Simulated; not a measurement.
# Si2Cu2Pr2, PBE +U: a self-consistent calculation at fixed positions

Program: an electronic-structure code (development build), plane waves with its own PAW datasets. The cell is strained, with displaced atoms. It was generated, and needn't be a real material.

## Input

Lengths are in Å, energies in eV and positions fractional. Keys for the starting density, mixing and convergence are left out.

```yaml
crystal:
  lattice:
    - [4.226562, 0.049031, -0.086599]
    - [-2.070819, 3.698414, 0.051751]
    - [-0.162204, 0.018279, 8.463489]
  atoms:
    - { symbol: Si, position: [0.30678, 0.551317, 0.768955], spin: 0.0 }
    - { symbol: Si, position: [0.617727, 0.302033, 0.233376], spin: 0.0 }
    - { symbol: Cu, position: [0.366141, 0.629515, 0.226256], spin: 1.0 }
    - { symbol: Cu, position: [0.646041, 0.315932, 0.754741], spin: 1.0 }
    - { symbol: Pr, position: [0.911595, 0.918916, 0.986441], spin: 2.0 }
    - { symbol: Pr, position: [0.990394, 0.979583, 0.506267], spin: 2.0 }
kpoints:
  mp_grid: { grid: [5, 5, 2], shift: [0.0, 0.5, 0.5] }
magnetization:
  spin_polarized: true
scf:
  occupations: { method: fermi_dirac }
hamiltonian:
  pseudopotentials: { kind: paw }
  xc: pbe
  hubbard:
    projectors: all-electron-ortho-atomic
    sites:
      - { species: Cu, l: d, u_eff: 4.35 }
      - { species: Pr, l: f, u_eff: 6.95 }
basis:
  ecutwfc: 420
```

## Result

- Free energy: -28390.9057 eV per cell, -4731.8176 eV per atom (its zero depends on the PAW datasets)
- Energy extrapolated to zero smearing: -28390.8567 eV per cell
- Valence electrons: 72
- k-points at the start of the run: 25
- Spin: collinear
- Total spin moment of the cell: about 4.2 μB

Electrons near each atom are the smooth valence density's integral over a sphere (radii in Å: Si 1.40, Cu 1.40, Pr 1.40). The spheres may overlap, only waves up to 11 Å⁻¹ are summed, and the values aren't ionic charges. The spin moments are the program's own, from other spheres that don't overlap.

| Atom | Electrons | Spin moment, μB |
|---|---|---|
| Si 1 | 3.54 | -0.01 |
| Si 2 | 3.42 | -0.01 |
| Cu 3 | 18.74 | 0.00 |
| Cu 4 | 18.80 | 0.00 |
| Pr 5 | 10.35 | 1.99 |
| Pr 6 | 10.26 | 2.04 |

Long-wave Fourier components of the smooth valence density, as the integral over the cell of the density times exp(-iG·r), in electrons:

| h k l | d, Å | Re | Im |
|---|---|---|---|
| 0 0 1 | 8.458 | 4.05 | 1.61 |
| 0 0 2 | 4.229 | -20.4 | -3.06 |
| 0 1 0 | 3.722 | -6.23 | 0.29 |
| 1 0 0 | 3.710 | -8.97 | 4.54 |
| 1 -1 0 | 3.637 | 4.58 | 1.93 |
| 1 0 -1 | 3.439 | 18.5 | -0.49 |
| 0 1 1 | 3.413 | 20.2 | 7.57 |
| 0 1 -1 | 3.400 | -25.7 | -0.52 |
| 1 -1 -1 | 3.387 | -26.1 | 7.33 |
| 1 0 1 | 3.358 | -24.3 | 3.67 |
| 1 -1 1 | 3.298 | 25.1 | -2.05 |
| 1 0 -2 | 2.835 | 31.8 | -0.60 |
| 0 0 3 | 2.819 | -8.08 | 0.54 |
| 1 -1 -2 | 2.809 | 13.7 | -1.78 |

This state isn't known to be the ground state. An open f shell has many self-consistent states, and a run often ends in a higher one.
